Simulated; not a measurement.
# H16Na4Ga4, r2SCAN: a self-consistent calculation at fixed positions

Program: an electronic-structure code (development build), plane waves with its own PAW datasets. The cell is a slab in vacuum. It was generated, and needn't be a real material.

## Input

Lengths are in Å, energies in eV and positions fractional. Keys for the starting density, mixing and convergence are left out.

```yaml
crystal:
  lattice:
    - [4.772702, 0.0, 0.0]
    - [0.026566, 7.023948, 0.0]
    - [0.0, 0.0, 24.96202762]
  atoms:
    - { symbol: H, position: [0.192205, 0.752136, 0.34346055] }
    - { symbol: H, position: [0.302626, 0.744637, 0.5297839] }
    - { symbol: H, position: [0.861039, 0.249453, 0.46211254] }
    - { symbol: H, position: [0.954553, 0.22319, 0.65096147] }
    - { symbol: H, position: [0.196478, 0.238921, 0.35131277] }
    - { symbol: H, position: [0.26958, 0.25798, 0.53873429] }
    - { symbol: H, position: [0.873633, 0.74828, 0.46128483] }
    - { symbol: H, position: [0.961119, 0.732001, 0.64940732] }
    - { symbol: H, position: [0.35384, 0.569452, 0.44122381] }
    - { symbol: H, position: [0.465453, 0.562025, 0.62794365] }
    - { symbol: H, position: [0.709407, 0.084079, 0.36565208] }
    - { symbol: H, position: [0.79975, 0.066649, 0.55366907] }
    - { symbol: H, position: [0.72621, 0.422296, 0.36738963] }
    - { symbol: H, position: [0.768569, 0.414051, 0.56184203] }
    - { symbol: H, position: [0.365225, 0.931188, 0.43738125] }
    - { symbol: H, position: [0.453348, 0.919071, 0.6245769] }
    - { symbol: Na, position: [0.681168, 0.754171, 0.37869285] }
    - { symbol: Na, position: [0.747652, 0.732981, 0.56349177] }
    - { symbol: Na, position: [0.430918, 0.242433, 0.43397272] }
    - { symbol: Na, position: [0.501587, 0.255898, 0.6206685] }
    - { symbol: Ga, position: [0.236318, 0.744837, 0.47017362] }
    - { symbol: Ga, position: [0.336923, 0.745262, 0.65948279] }
    - { symbol: Ga, position: [0.836228, 0.26312, 0.34051721] }
    - { symbol: Ga, position: [0.928039, 0.243191, 0.52759037] }
kpoints:
  mp_grid: { grid: [4, 3, 1], shift: [0.0, 0.5, 0.0] }
magnetization:
  spin_polarized: false
scf:
  occupations: { method: fermi_dirac }
  lower_state_search: "off"
hamiltonian:
  pseudopotentials: { kind: paw }
  xc: r2scan
efield:
  axis: 3
  dipole_correction: true
basis:
  ecutwfc: 500
```

## Result

- Free energy: -21366.0158 eV per cell, -890.2507 eV per atom (its zero depends on the PAW datasets)
- Energy extrapolated to zero smearing: -21365.9106 eV per cell
- Valence electrons: 104
- k-points at the start of the run: 7
- Spin: not polarised

Electrons near each atom are the smooth valence density's integral over a sphere (radii in Å: H 0.66, Na 1.40, Ga 1.40). The spheres may overlap, only waves up to 11 Å⁻¹ are summed, and the values aren't ionic charges.

| Atom | Electrons |
|---|---|
| H 1 | 0.55 |
| H 2 | 0.71 |
| H 3 | 0.67 |
| H 4 | 0.55 |
| H 5 | 0.62 |
| H 6 | 0.66 |
| H 7 | 0.65 |
| H 8 | 0.60 |
| H 9 | 0.72 |
| H 10 | 0.68 |
| H 11 | 0.71 |
| H 12 | 0.71 |
| H 13 | 0.78 |
| H 14 | 0.68 |
| H 15 | 0.67 |
| H 16 | 0.67 |
| Na 17 | 8.21 |
| Na 18 | 8.22 |
| Na 19 | 8.23 |
| Na 20 | 8.24 |
| Ga 21 | 12.49 |
| Ga 22 | 12.02 |
| Ga 23 | 12.32 |
| Ga 24 | 12.43 |

Long-wave Fourier components of the smooth valence density, as the integral over the cell of the density times exp(-iG·r), in electrons:

| h k l | d, Å | Re | Im |
|---|---|---|---|
| 0 0 1 | 24.962 | -81.3 | -0.49 |
| 0 0 2 | 12.481 | 30.9 | 0.63 |
| 0 0 3 | 8.321 | 10.6 | -0.39 |
| 0 1 0 | 7.024 | -1.69 | -0.11 |
| 0 1 1 | 6.761 | -9.77 | -0.18 |
| 0 1 -1 | 6.761 | 11.9 | 0.43 |
| 0 0 4 | 6.240 | -19.0 | 0.05 |
| 0 1 2 | 6.121 | 8.74 | 0.61 |
| 0 1 -2 | 6.121 | -8.23 | -0.81 |
| 0 1 3 | 5.367 | 4.96 | -1.15 |
| 0 1 -3 | 5.367 | -7.26 | 0.96 |
| 0 0 5 | 4.992 | 0.49 | 0.05 |
| 1 0 0 | 4.773 | -6.48 | 5.16 |
| 1 0 1 | 4.688 | 15.8 | -11.1 |

This state isn't known to be the ground state.
